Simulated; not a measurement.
# Pt4Cd4Sr4, r2SCAN: a self-consistent calculation at fixed positions

Program: an electronic-structure code (development build), plane waves with its own PAW datasets. The cell is strained, with displaced atoms. It was generated, and needn't be a real material.

## Input

Lengths are in Å, energies in eV and positions fractional. Keys for the starting density, mixing and convergence are left out.

```yaml
crystal:
  lattice:
    - [7.638343, 0.002625, -0.004378]
    - [0.001551, 4.510159, -0.004273]
    - [-0.004992, -0.008243, 8.699604]
  atoms:
    - { symbol: Pt, position: [0.236459, 0.255268, 0.363602] }
    - { symbol: Pt, position: [0.21296, 0.791283, 0.882452] }
    - { symbol: Pt, position: [0.796711, 0.239099, 0.130443] }
    - { symbol: Pt, position: [0.733147, 0.779895, 0.644343] }
    - { symbol: Cd, position: [0.147286, 0.250316, 0.060946] }
    - { symbol: Cd, position: [0.343372, 0.723218, 0.612954] }
    - { symbol: Cd, position: [0.63293, 0.26058, 0.445259] }
    - { symbol: Cd, position: [0.873813, 0.735273, 0.905262] }
    - { symbol: Sr, position: [0.032893, 0.277546, 0.676613] }
    - { symbol: Sr, position: [0.476397, 0.748146, 0.199252] }
    - { symbol: Sr, position: [0.544513, 0.27696, 0.823059] }
    - { symbol: Sr, position: [0.986491, 0.759384, 0.305191] }
kpoints:
  mp_grid: { grid: [3, 4, 2], shift: [0.0, 0.0, 0.0] }
magnetization:
  spin_polarized: false
scf:
  occupations: { method: fermi_dirac }
  lower_state_search: "off"
hamiltonian:
  pseudopotentials: { kind: paw }
  xc: r2scan
basis:
  ecutwfc: 500
```

## Result

- Free energy: -97447.9489 eV per cell, -8120.6624 eV per atom (its zero depends on the PAW datasets)
- Energy extrapolated to zero smearing: -97447.8727 eV per cell
- Valence electrons: 192
- k-points at the start of the run: 14
- Spin: not polarised

Electrons near each atom are the smooth valence density's integral over a sphere (radii in Å: Pt 1.40, Cd 1.40, Sr 1.40). The spheres may overlap, only waves up to 11 Å⁻¹ are summed, and the values aren't ionic charges.

| Atom | Electrons |
|---|---|
| Pt 1 | 16.98 |
| Pt 2 | 17.09 |
| Pt 3 | 16.95 |
| Pt 4 | 17.03 |
| Cd 5 | 18.90 |
| Cd 6 | 18.83 |
| Cd 7 | 18.72 |
| Cd 8 | 18.94 |
| Sr 9 | 8.09 |
| Sr 10 | 8.01 |
| Sr 11 | 8.06 |
| Sr 12 | 8.10 |

Long-wave Fourier components of the smooth valence density, as its integral over the cell times exp(-iG·r), in electrons:

| h k l | d, Å | Re | Im |
|---|---|---|---|
| 0 0 1 | 8.700 | 3.35 | 8.18 |
| 1 0 0 | 7.638 | 10.0 | -3.54 |
| 1 0 -1 | 5.743 | 35.2 | -0.70 |
| 1 0 1 | 5.737 | 31.0 | -5.68 |
| 0 1 0 | 4.510 | -0.49 | -0.83 |
| 0 0 2 | 4.350 | 9.44 | -1.39 |
| 0 1 -1 | 4.007 | 50.9 | 2.68 |
| 0 1 1 | 4.001 | -43.6 | 2.04 |
| 1 1 0 | 3.885 | 2.81 | 0.86 |
| 1 -1 0 | 3.882 | 1.65 | 0.84 |
| 2 0 0 | 3.819 | -39.0 | -6.98 |
| 1 0 -2 | 3.782 | -7.48 | -6.47 |
| 1 0 2 | 3.778 | 10.8 | 4.07 |
| 1 1 -1 | 3.550 | -1.62 | -7.69 |

This state isn't known to be the ground state.
